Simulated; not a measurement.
# EuMo6S8, a composed functional: a self-consistent calculation at fixed positions

Program: an electronic-structure code (development build), plane waves with its own PAW datasets. The cell matches entry 9007734 of the Crystallography Open Database, at 1.022 times its volume per atom.

## Input

Lengths are in Å, energies in eV and positions fractional. Keys for the starting density, mixing and convergence are left out.

```yaml
crystal:
  lattice:
    - [6.58611978, 0.0, 0.0]
    - [0.13689434, 6.58469936, 0.0]
    - [0.13689434, 0.13407365, 6.58332931]
  atoms:
    - { symbol: Eu, position: [0.0, 0.0, 0.0] }
    - { symbol: Mo, position: [0.2284, 0.56297, 0.41866] }
    - { symbol: Mo, position: [0.41866, 0.2284, 0.56297] }
    - { symbol: Mo, position: [0.56297, 0.41866, 0.2284] }
    - { symbol: Mo, position: [0.7716, 0.43703, 0.58134] }
    - { symbol: Mo, position: [0.58134, 0.7716, 0.43703] }
    - { symbol: Mo, position: [0.43703, 0.58134, 0.7716] }
    - { symbol: S, position: [0.12444, 0.38158, 0.74434] }
    - { symbol: S, position: [0.74434, 0.12444, 0.38158] }
    - { symbol: S, position: [0.38158, 0.74434, 0.12444] }
    - { symbol: S, position: [0.87556, 0.61842, 0.25566] }
    - { symbol: S, position: [0.25566, 0.87556, 0.61842] }
    - { symbol: S, position: [0.61842, 0.25566, 0.87556] }
    - { symbol: S, position: [0.2449, 0.2449, 0.2449] }
    - { symbol: S, position: [0.7551, 0.7551, 0.7551] }
kpoints:
  mp_grid: { grid: [3, 3, 3], shift: [0.5, 0.5, 0.5] }
magnetization:
  spin_polarized: false
scf:
  occupations: { method: gaussian, width: 0.0461 }
  lower_state_search: "off"
hamiltonian:
  pseudopotentials: { kind: paw }
  xc:
    exchange: { pbe: { weight: 1.0, kappa: 0.598, mu: 0.2545 } }
    correlation: pbesol
total_charge: -2
basis:
  ecutwfc: 420
```

## Result

- Free energy: -45948.1274 eV per cell, -3063.2085 eV per atom (its zero depends on the PAW datasets)
- Energy extrapolated to zero smearing: -45948.1078 eV per cell
- Valence electrons: 151
- k-points at the start of the run: 6
- Spin: not polarised

Electrons near each atom are the smooth valence density's integral over a sphere (radii in Å: Eu 1.40, Mo 1.40, S 1.32). The spheres may overlap, only waves up to 11 Å⁻¹ are summed, and the values aren't ionic charges.

| Atom | Electrons |
|---|---|
| Eu 1 | 14.80 |
| Mo 2 | 13.04 |
| Mo 3 | 13.04 |
| Mo 4 | 13.04 |
| Mo 5 | 13.04 |
| Mo 6 | 13.04 |
| Mo 7 | 13.04 |
| S 8 | 5.58 |
| S 9 | 5.58 |
| S 10 | 5.58 |
| S 11 | 5.58 |
| S 12 | 5.58 |
| S 13 | 5.58 |
| S 14 | 5.65 |
| S 15 | 5.65 |

Long-wave Fourier components of the smooth valence density, as its integral over the cell times exp(-iG·r), in electrons:

| h k l | d, Å | Re | Im |
|---|---|---|---|
| 0 1 0 | 6.583 | -26.2 | 0.00 |
| 0 0 1 | 6.583 | -26.2 | 0.00 |
| 1 0 0 | 6.583 | -26.2 | 0.00 |
| 0 1 1 | 4.703 | 21.7 | 0.00 |
| 1 1 0 | 4.703 | 21.7 | 0.00 |
| 1 0 1 | 4.703 | 21.7 | 0.00 |
| 0 1 -1 | 4.608 | 19.6 | 0.00 |
| 1 0 -1 | 4.608 | 19.6 | 0.00 |
| 1 -1 0 | 4.608 | 19.6 | 0.00 |
| 1 1 1 | 3.881 | 24.9 | 0.00 |
| 1 1 -1 | 3.775 | 15.5 | 0.00 |
| 1 -1 1 | 3.775 | 15.5 | 0.00 |
| 1 -1 -1 | 3.775 | 15.5 | 0.00 |
| 0 2 0 | 3.292 | 3.23 | 0.00 |

This state isn't known to be the ground state.
